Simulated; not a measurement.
# Mn2Sm6, r2SCAN: a self-consistent calculation at fixed positions

Program: an electronic-structure code (development build), plane waves with its own PAW datasets. The cell is a known structure type with other elements put in, at an estimated volume. It was generated, and needn't be a real material.

## Input

Lengths are in Å, energies in eV and positions fractional. Keys for the starting density, mixing and convergence are left out.

```yaml
crystal:
  lattice:
    - [5.29549191, 0.0, 0.0]
    - [0.0, 5.29549191, 0.0]
    - [0.0, 0.0, 10.59098382]
  atoms:
    - { symbol: Mn, position: [0.0, 0.0, 0.0], spin: 4.5 }
    - { symbol: Mn, position: [0.0, 0.0, 0.5], spin: 4.5 }
    - { symbol: Sm, position: [0.5, 0.0, 0.0], spin: 5.0 }
    - { symbol: Sm, position: [0.5, 0.0, 0.5], spin: 5.0 }
    - { symbol: Sm, position: [0.0, 0.5, 0.0], spin: 5.0 }
    - { symbol: Sm, position: [0.0, 0.5, 0.5], spin: 5.0 }
    - { symbol: Sm, position: [0.0, 0.0, 0.25], spin: 5.0 }
    - { symbol: Sm, position: [0.0, 0.0, 0.75], spin: 5.0 }
kpoints:
  mp_grid: { grid: [4, 4, 2], shift: [0.5, 0.5, 0.5] }
magnetization:
  spin_polarized: true
scf:
  occupations: { method: fermi_dirac }
hamiltonian:
  pseudopotentials: { kind: paw }
  xc: r2scan
basis:
  ecutwfc: 500
```

## Result

- Free energy: -57352.7326 eV per cell, -7169.0916 eV per atom (its zero depends on the PAW datasets)
- Energy extrapolated to zero smearing: -57352.4429 eV per cell
- Valence electrons: 126
- k-points at the start of the run: 16 (the crystal's symmetry wasn't imposed)
- Spin: collinear
- Total spin moment of the cell: about 33.2 μB

Electrons near each atom are the smooth valence density's integral over a sphere (radii in Å: Mn 1.40, Sm 1.40). The spheres may overlap, only waves up to 11 Å⁻¹ are summed, and the values aren't ionic charges. The spin moments are the program's own, from other spheres that don't overlap.

| Atom | Electrons | Spin moment, μB |
|---|---|---|
| Mn 1 | 14.82 | -2.74 |
| Mn 2 | 14.82 | -2.74 |
| Sm 3 | 13.87 | 5.66 |
| Sm 4 | 13.87 | 5.67 |
| Sm 5 | 13.87 | 5.66 |
| Sm 6 | 13.87 | 5.67 |
| Sm 7 | 13.87 | 5.67 |
| Sm 8 | 13.87 | 5.67 |

Long-wave Fourier components of the smooth valence density, as its integral over the cell times exp(-iG·r), in electrons:

| h k l | d, Å | Re | Im |
|---|---|---|---|
| 0 0 2 | 5.295 | 51.9 | 0.00 |
| 0 1 0 | 5.295 | 51.9 | 0.00 |
| 1 0 0 | 5.295 | 51.9 | 0.00 |
| 0 1 2 | 3.744 | 3.13 | 0.00 |
| 0 1 -2 | 3.744 | 3.13 | 0.00 |
| 1 0 2 | 3.744 | 3.15 | 0.00 |
| 1 0 -2 | 3.744 | 3.15 | 0.00 |
| 1 1 0 | 3.744 | 3.12 | 0.00 |
| 1 -1 0 | 3.744 | 3.12 | 0.00 |
| 0 0 3 | 3.530 | -0.02 | 0.00 |
| 1 1 2 | 3.057 | -32.5 | 0.00 |
| 1 1 -2 | 3.057 | -32.5 | 0.00 |
| 1 -1 2 | 3.057 | -32.5 | 0.00 |
| 1 -1 -2 | 3.057 | -32.5 | 0.00 |

This state isn't known to be the ground state. An open f shell has many self-consistent states, and a run often ends in a higher one.
